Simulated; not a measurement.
# Cu4La2, r2SCAN: a self-consistent calculation at fixed positions

Program: an electronic-structure code (development build), plane waves with its own PAW datasets. The cell is a known structure type with other elements put in, at an estimated volume. It was generated, and needn't be a real material.

## Input

Lengths are in Å, energies in eV and positions fractional. Keys for the starting density, mixing and convergence are left out.

```yaml
crystal:
  lattice:
    - [-2.273904, 3.655946, 3.914019]
    - [4.547808, 0.0, 0.0]
    - [2.273904, 3.655946, -3.914019]
  atoms:
    - { symbol: Cu, position: [0.216, 0.165, 0.886] }
    - { symbol: Cu, position: [0.614, 0.165, 0.284] }
    - { symbol: Cu, position: [0.784, 0.835, 0.114] }
    - { symbol: Cu, position: [0.386, 0.835, 0.716] }
    - { symbol: La, position: [0.788, 0.538, 0.712] }
    - { symbol: La, position: [0.212, 0.462, 0.288] }
kpoints:
  mp_grid: { grid: [4, 5, 4], shift: [0.0, 0.5, 0.0] }
magnetization:
  spin_polarized: false
scf:
  occupations: { method: fermi_dirac, width: 0.0198 }
  lower_state_search: "off"
hamiltonian:
  pseudopotentials: { kind: paw }
  xc: r2scan
basis:
  ecutwfc: 500
```

## Result

- Free energy: -39055.1309 eV per cell, -6509.1885 eV per atom (its zero depends on the PAW datasets)
- Energy extrapolated to zero smearing: -39055.1276 eV per cell
- Valence electrons: 98
- k-points at the start of the run: 27
- Spin: not polarised

Electrons near each atom are the smooth valence density's integral over a sphere (radii in Å: Cu 1.40, La 1.40). The spheres may overlap, only waves up to 11 Å⁻¹ are summed, and the values aren't ionic charges.

| Atom | Electrons |
|---|---|
| Cu 1 | 18.41 |
| Cu 2 | 18.41 |
| Cu 3 | 18.41 |
| Cu 4 | 18.41 |
| La 5 | 8.19 |
| La 6 | 8.19 |

Long-wave Fourier components of the smooth valence density, as the integral over the cell of the density times exp(-iG·r), in electrons:

| h k l | d, Å | Re | Im |
|---|---|---|---|
| 0 0 1 | 5.343 | 15.2 | 0.00 |
| 1 0 0 | 5.343 | -15.2 | 0.00 |
| 0 1 0 | 3.932 | 21.7 | 0.00 |
| 1 -1 -1 | 3.932 | 21.7 | 0.00 |
| 1 0 -1 | 3.914 | -20.9 | 0.00 |
| 1 0 1 | 3.656 | 40.1 | 0.00 |
| 0 1 -1 | 2.749 | 18.5 | 0.00 |
| 1 1 0 | 2.749 | -18.5 | 0.00 |
| 1 -1 -2 | 2.749 | 18.4 | 0.00 |
| 2 -1 -1 | 2.749 | -18.4 | 0.00 |
| 0 1 2 | 2.678 | 28.8 | 0.00 |
| 1 1 1 | 2.678 | 28.8 | 0.00 |
| 1 -1 1 | 2.678 | 28.8 | 0.00 |
| 2 -1 0 | 2.678 | 28.8 | 0.00 |

This state isn't known to be the ground state.
